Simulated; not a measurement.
# Ga4Br4Te4, a composed functional: a self-consistent calculation at fixed positions

Program: an electronic-structure code (development build), plane waves with its own PAW datasets. The cell is a known structure type with other elements put in, at an estimated volume, with no exact symmetry. It was generated, and needn't be a real material.

## Input

Lengths are in Å, energies in eV and positions fractional. Keys for the starting density, mixing and convergence are left out.

```yaml
crystal:
  lattice:
    - [6.02010636, 0.0034395, -0.11914723]
    - [0.00850207, 14.55951318, 0.21015427]
    - [-0.08311011, 0.0593011, 4.20128307]
  atoms:
    - { symbol: Ga, position: [0.0215, 0.315674, 0.015568] }
    - { symbol: Ga, position: [0.988506, 0.685447, 0.979991] }
    - { symbol: Ga, position: [0.530324, 0.189138, 0.490789] }
    - { symbol: Ga, position: [0.482107, 0.815981, 0.519082] }
    - { symbol: Br, position: [0.273509, 0.427761, 0.997196] }
    - { symbol: Br, position: [0.741374, 0.568708, 0.98181] }
    - { symbol: Br, position: [0.76084, 0.073728, 0.492728] }
    - { symbol: Br, position: [0.237751, 0.927748, 0.499102] }
    - { symbol: Te, position: [0.240148, 0.154174, 0.9843] }
    - { symbol: Te, position: [0.752581, 0.849349, 0.002937] }
    - { symbol: Te, position: [0.739519, 0.346411, 0.503316] }
    - { symbol: Te, position: [0.258942, 0.655641, 0.526983] }
kpoints:
  mp_grid: { grid: [3, 2, 4], shift: [0.0, 0.0, 0.5] }
magnetization:
  spin_polarized: false
scf:
  occupations: { method: methfessel_paxton, width: 0.0219 }
  lower_state_search: "off"
hamiltonian:
  pseudopotentials: { kind: paw }
  xc:
    exchange: { pbe: { weight: 1.0, kappa: 1.169, mu: 0.123 } }
    correlation: pbe
basis:
  ecutwfc: 420
```

## Result

- Free energy: -53455.0511 eV per cell, -4454.5876 eV per atom (its zero depends on the PAW datasets)
- Energy extrapolated to zero smearing: -53455.0511 eV per cell
- Valence electrons: 144
- k-points at the start of the run: 12
- Spin: not polarised

Electrons near each atom are the smooth valence density's integral over a sphere (radii in Å: Ga 1.40, Br 1.40, Te 1.40). The spheres may overlap, only waves up to 11 Å⁻¹ are summed, and the values aren't ionic charges.

| Atom | Electrons |
|---|---|
| Ga 1 | 12.08 |
| Ga 2 | 12.07 |
| Ga 3 | 12.16 |
| Ga 4 | 12.18 |
| Br 5 | 6.15 |
| Br 6 | 6.13 |
| Br 7 | 6.18 |
| Br 8 | 6.18 |
| Te 9 | 14.05 |
| Te 10 | 14.07 |
| Te 11 | 14.11 |
| Te 12 | 14.11 |

Long-wave Fourier components of the smooth valence density, as its integral over the cell times exp(-iG·r), in electrons:

| h k l | d, Å | Re | Im |
|---|---|---|---|
| 0 1 0 | 14.555 | 0.01 | -0.41 |
| 0 2 0 | 7.277 | -38.2 | 1.09 |
| 1 0 0 | 6.017 | -0.78 | 0.22 |
| 1 1 0 | 5.564 | -13.2 | 0.52 |
| 1 -1 0 | 5.556 | -15.8 | 0.61 |
| 0 3 0 | 4.852 | 0.03 | 1.00 |
| 1 2 0 | 4.642 | -27.1 | -0.77 |
| 1 -2 0 | 4.633 | 27.6 | 2.22 |
| 0 0 1 | 4.197 | 0.04 | 4.49 |
| 0 1 1 | 4.064 | -9.57 | -1.19 |
| 0 1 -1 | 4.003 | -0.78 | 1.30 |
| 1 3 0 | 3.780 | 34.0 | -2.27 |
| 1 -3 0 | 3.773 | 36.5 | -0.83 |
| 0 2 1 | 3.682 | 4.19 | -1.64 |

This state isn't known to be the ground state.
